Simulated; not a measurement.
# MnBi2O6, PBE with spin-orbit coupling: a self-consistent calculation at fixed positions

Program: an electronic-structure code (development build), plane waves with its own PAW datasets. The cell is a known structure type with other elements put in, then strained and with its atoms displaced. It was generated, and needn't be a real material.

## Input

Lengths are in Å, energies in eV and positions fractional. Keys for the starting density, mixing and convergence are left out.

```yaml
crystal:
  lattice:
    - [5.226628, 0.003799, 0.007777]
    - [-2.610019, 4.514035, -0.013576]
    - [0.006964, -0.010018, 4.664965]
  atoms:
    - { symbol: Mn, position: [0.00313, 0.97846, 0.992872] }
    - { symbol: Bi, position: [0.304008, 0.653895, 0.496111] }
    - { symbol: Bi, position: [0.641732, 0.292533, 0.521284] }
    - { symbol: O, position: [0.352967, 0.001335, 0.285631] }
    - { symbol: O, position: [0.999639, 0.358965, 0.249145] }
    - { symbol: O, position: [0.63787, 0.633285, 0.323722] }
    - { symbol: O, position: [0.953075, 0.617653, 0.701337] }
    - { symbol: O, position: [0.673143, 0.99893, 0.722916] }
    - { symbol: O, position: [0.34318, 0.346191, 0.761253] }
kpoints:
  mp_grid: { grid: [4, 4, 4], shift: [0.5, 0.0, 0.0] }
magnetization:
  noncollinear: true
  spin_orbit: true
scf:
  occupations: { method: gaussian, width: 0.1254 }
hamiltonian:
  pseudopotentials: { kind: paw_fr }
  xc: pbe
basis:
  ecutwfc: 420
```

## Result

- Free energy: -32165.3131 eV per cell, -3573.9237 eV per atom (its zero depends on the PAW datasets)
- Energy extrapolated to zero smearing: -32165.2624 eV per cell
- Valence electrons: 81
- k-points at the start of the run: 32
- Spin: spinor wavefunctions, with every site's spin moment under 0.01 μB

Electrons near each atom are the smooth valence density's integral over a sphere (radii in Å: Mn 1.40, Bi 1.40, O 0.95). The spheres may overlap, only waves up to 11 Å⁻¹ are summed, and the values aren't ionic charges.

| Atom | Electrons |
|---|---|
| Mn 1 | 13.98 |
| Bi 2 | 13.76 |
| Bi 3 | 14.21 |
| O 4 | 5.87 |
| O 5 | 5.74 |
| O 6 | 5.78 |
| O 7 | 5.87 |
| O 8 | 5.79 |
| O 9 | 5.71 |

Long-wave Fourier components of the smooth valence density, as its integral over the cell times exp(-iG·r), in electrons:

| h k l | d, Å | Re | Im |
|---|---|---|---|
| 0 0 1 | 4.665 | -14.9 | 2.09 |
| 1 0 0 | 4.527 | 0.42 | -0.33 |
| 1 -1 0 | 4.521 | -1.30 | -1.93 |
| 0 1 0 | 4.516 | 0.05 | -0.83 |
| 1 -1 1 | 3.254 | 21.0 | 1.44 |
| 0 1 -1 | 3.252 | 16.5 | -0.47 |
| 1 0 1 | 3.249 | 16.6 | -0.74 |
| 1 0 -1 | 3.248 | 22.5 | -1.13 |
| 1 -1 -1 | 3.239 | 19.6 | -1.99 |
| 0 1 1 | 3.238 | 19.4 | -0.08 |
| 2 -1 0 | 2.613 | 10.6 | 0.11 |
| 1 1 0 | 2.610 | 9.21 | 4.19 |
| 1 -2 0 | 2.607 | 10.9 | -4.16 |
| 0 0 2 | 2.333 | 1.11 | 1.20 |

A later search on this cell and these settings reached a state 318 meV per atom lower, so the state above isn't the ground state.
